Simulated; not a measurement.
# BF4GeGd, r2SCAN: a self-consistent calculation at fixed positions

Program: an electronic-structure code (development build), plane waves with its own PAW datasets. The cell is a known structure type with other elements put in, at an estimated volume. It was generated, and needn't be a real material.

## Input

Lengths are in Å, energies in eV and positions fractional. Keys for the starting density, mixing and convergence are left out.

```yaml
crystal:
  lattice:
    - [0.0, 5.116247, 0.0]
    - [5.116247, 0.0, 0.0]
    - [2.558124, 2.558124, -3.92163]
  atoms:
    - { symbol: B, position: [0.75, 0.25, 0.5] }
    - { symbol: F, position: [0.4177, 0.3012, 0.7358] }
    - { symbol: F, position: [0.6988, 0.1535, 0.2642] }
    - { symbol: F, position: [0.8465, 0.963, 0.7358] }
    - { symbol: F, position: [0.037, 0.5823, 0.2642] }
    - { symbol: Ge, position: [0.0, 0.0, 0.0] }
    - { symbol: Gd, position: [0.5, 0.5, 0.0] }
kpoints:
  mp_grid: { grid: [4, 4, 5], shift: [0.5, 0.5, 0.5] }
magnetization:
  spin_polarized: false
scf:
  occupations: { method: gaussian, width: 0.1282 }
  lower_state_search: standard
hamiltonian:
  pseudopotentials: { kind: paw }
  xc: r2scan
basis:
  ecutwfc: 500
```

## Result

- Free energy: -17030.8435 eV per cell, -2432.9776 eV per atom (its zero depends on the PAW datasets)
- Energy extrapolated to zero smearing: -17030.8272 eV per cell
- Valence electrons: 63
- k-points at the start of the run: 40
- Spin: not polarised

Electrons near each atom are the smooth valence density's integral over a sphere (radii in Å: B 1.15, F 0.96, Ge 1.40, Gd 1.40). The spheres may overlap, only waves up to 11 Å⁻¹ are summed, and the values aren't ionic charges.

| Atom | Electrons |
|---|---|
| B 1 | 2.94 |
| F 2 | 6.80 |
| F 3 | 6.80 |
| F 4 | 6.80 |
| F 5 | 6.80 |
| Ge 6 | 13.26 |
| Gd 7 | 16.03 |

Long-wave Fourier components of the smooth valence density, as its integral over the cell times exp(-iG·r), in electrons:

| h k l | d, Å | Re | Im |
|---|---|---|---|
| 0 1 0 | 4.285 | 0.16 | -8.15 |
| 0 1 1 | 4.285 | 0.16 | 8.15 |
| 1 0 0 | 4.285 | 0.16 | 8.16 |
| 1 0 1 | 4.285 | 0.16 | -8.16 |
| 0 0 1 | 3.922 | 19.9 | 0.01 |
| 1 -1 0 | 3.618 | 18.8 | 0.00 |
| 1 1 1 | 3.618 | 18.7 | 0.00 |
| 1 1 2 | 2.659 | 19.7 | -17.1 |
| 1 -1 1 | 2.659 | 19.7 | 17.1 |
| 1 -1 -1 | 2.659 | 19.7 | -17.1 |
| 1 1 0 | 2.659 | 19.7 | 17.1 |
| 0 2 1 | 2.558 | 4.67 | 0.00 |
| 2 0 1 | 2.558 | 4.67 | 0.00 |
| 0 1 2 | 2.328 | -2.10 | 3.36 |

This state isn't known to be the ground state.
